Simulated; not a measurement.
# HgF2, r2SCAN: a self-consistent calculation at fixed positions

Program: an electronic-structure code (development build), plane waves with its own PAW datasets. The cell is strained, with displaced atoms. It was generated, and needn't be a real material.

## Input

Lengths are in Å, energies in eV and positions fractional. Keys for the starting density, mixing and convergence are left out.

```yaml
crystal:
  lattice:
    - [0.002059, 2.753578, 2.868385]
    - [2.802078, 0.036881, 2.833562]
    - [2.901384, 2.818061, -0.062424]
  atoms:
    - { symbol: Hg, position: [0.01762, 0.943871, 0.980584] }
    - { symbol: F, position: [0.163688, 0.283636, 0.30536] }
    - { symbol: F, position: [0.765189, 0.808696, 0.74563] }
kpoints:
  mp_grid: { grid: [6, 6, 5], shift: [0.5, 0.5, 0.5] }
magnetization:
  spin_polarized: false
scf:
  occupations: { method: fermi_dirac }
  lower_state_search: "off"
hamiltonian:
  pseudopotentials: { kind: paw }
  xc: r2scan
basis:
  ecutwfc: 500
```

## Result

- Free energy: -15445.7484 eV per cell, -5148.5828 eV per atom (its zero depends on the PAW datasets)
- Energy extrapolated to zero smearing: -15445.7483 eV per cell
- Valence electrons: 34
- k-points at the start of the run: 90
- Spin: not polarised

Electrons near each atom are the smooth valence density's integral over a sphere (radii in Å: Hg 1.40, F 0.96). The spheres may overlap, only waves up to 11 Å⁻¹ are summed, and the values aren't ionic charges.

| Atom | Electrons |
|---|---|
| Hg 1 | 18.40 |
| F 2 | 6.70 |
| F 3 | 6.71 |

Long-wave Fourier components of the smooth valence density, as its integral over the cell times exp(-iG·r), in electrons:

| h k l | d, Å | Re | Im |
|---|---|---|---|
| 0 0 1 | 3.357 | 11.3 | 1.98 |
| 1 1 1 | 3.263 | 10.1 | 5.24 |
| 1 0 0 | 3.255 | 16.7 | -0.66 |
| 0 1 0 | 3.204 | 13.2 | 4.25 |
| 1 1 0 | 2.881 | 1.82 | 3.55 |
| 0 1 1 | 2.848 | 1.07 | 10.1 |
| 1 0 1 | 2.766 | 1.28 | -0.53 |
| 1 0 -1 | 2.060 | 14.7 | 0.77 |
| 1 1 2 | 2.021 | 14.6 | 0.74 |
| 0 1 -1 | 2.004 | 15.4 | 0.84 |
| 1 2 1 | 1.992 | 12.6 | 1.44 |
| 2 1 1 | 1.986 | 14.4 | 1.93 |
| 1 -1 0 | 1.950 | 13.3 | 0.28 |
| 1 1 -1 | 1.755 | 9.98 | 1.08 |

This state isn't known to be the ground state.
